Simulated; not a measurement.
# Ir2Eu4Ga5, PBE: a self-consistent calculation at fixed positions

Program: an electronic-structure code (development build), plane waves with its own PAW datasets. The cell is a crystal's, with a point defect. It was generated, and needn't be a real material.

## Input

Lengths are in Å, energies in eV and positions fractional. Keys for the starting density, mixing and convergence are left out.

```yaml
crystal:
  lattice:
    - [5.762573, 0.00884, -0.052944]
    - [-2.873631, 4.749136, -0.016071]
    - [-0.081033, -0.075186, 8.474914]
  atoms:
    - { symbol: Ir, position: [0.991917, 0.986082, 0.998383] }
    - { symbol: Ir, position: [0.991374, 0.004963, 0.503387] }
    - { symbol: Eu, position: [0.671708, 0.329094, 0.546799] }
    - { symbol: Eu, position: [0.321414, 0.665, 0.048983] }
    - { symbol: Eu, position: [0.667816, 0.325436, 0.947924] }
    - { symbol: Eu, position: [0.331542, 0.657388, 0.440326] }
    - { symbol: Ga, position: [0.316802, 0.151952, 0.261652] }
    - { symbol: Ga, position: [0.167865, 0.335325, 0.75355] }
    - { symbol: Ga, position: [0.852847, 0.148779, 0.255074] }
    - { symbol: Ga, position: [0.676585, 0.836137, 0.769248] }
    - { symbol: Ga, position: [0.842184, 0.690951, 0.247507] }
kpoints:
  mp_grid: { grid: [4, 4, 2], shift: [0.5, 0.0, 0.0] }
magnetization:
  spin_polarized: false
scf:
  occupations: { method: fermi_dirac }
  lower_state_search: "off"
hamiltonian:
  pseudopotentials: { kind: paw }
  xc: pbe
basis:
  ecutwfc: 420
```

## Result

- Free energy: -77831.4322 eV per cell, -7075.5847 eV per atom (its zero depends on the PAW datasets)
- Energy extrapolated to zero smearing: -77829.8873 eV per cell
- Valence electrons: 167
- k-points at the start of the run: 16
- Spin: not polarised

Electrons near each atom are the smooth valence density's integral over a sphere (radii in Å: Ir 1.40, Eu 1.40, Ga 1.40). The spheres may overlap, only waves up to 11 Å⁻¹ are summed, and the values aren't ionic charges.

| Atom | Electrons |
|---|---|
| Ir 1 | 15.98 |
| Ir 2 | 15.97 |
| Eu 3 | 14.83 |
| Eu 4 | 14.84 |
| Eu 5 | 14.84 |
| Eu 6 | 14.84 |
| Ga 7 | 12.23 |
| Ga 8 | 12.12 |
| Ga 9 | 12.32 |
| Ga 10 | 12.19 |
| Ga 11 | 12.31 |

Long-wave Fourier components of the smooth valence density, as its integral over the cell times exp(-iG·r), in electrons:

| h k l | d, Å | Re | Im |
|---|---|---|---|
| 0 0 1 | 8.473 | 0.86 | -12.7 |
| 1 0 0 | 4.934 | 11.4 | 9.45 |
| 1 -1 0 | 4.921 | 20.1 | 12.4 |
| 0 1 0 | 4.753 | 10.2 | -7.75 |
| 1 0 -1 | 4.311 | 6.53 | 7.35 |
| 1 -1 -1 | 4.268 | 11.8 | -3.23 |
| 1 -1 1 | 4.243 | -12.9 | 2.41 |
| 0 0 2 | 4.236 | 12.3 | 6.65 |
| 1 0 1 | 4.218 | -6.21 | -6.04 |
| 0 1 -1 | 4.177 | -5.87 | 11.2 |
| 0 1 1 | 4.114 | 6.58 | -3.18 |
| 1 0 -2 | 3.255 | -1.32 | -2.48 |
| 1 -1 -2 | 3.221 | -10.3 | -10.3 |
| 1 -1 2 | 3.200 | -15.6 | -7.58 |

This state isn't known to be the ground state.
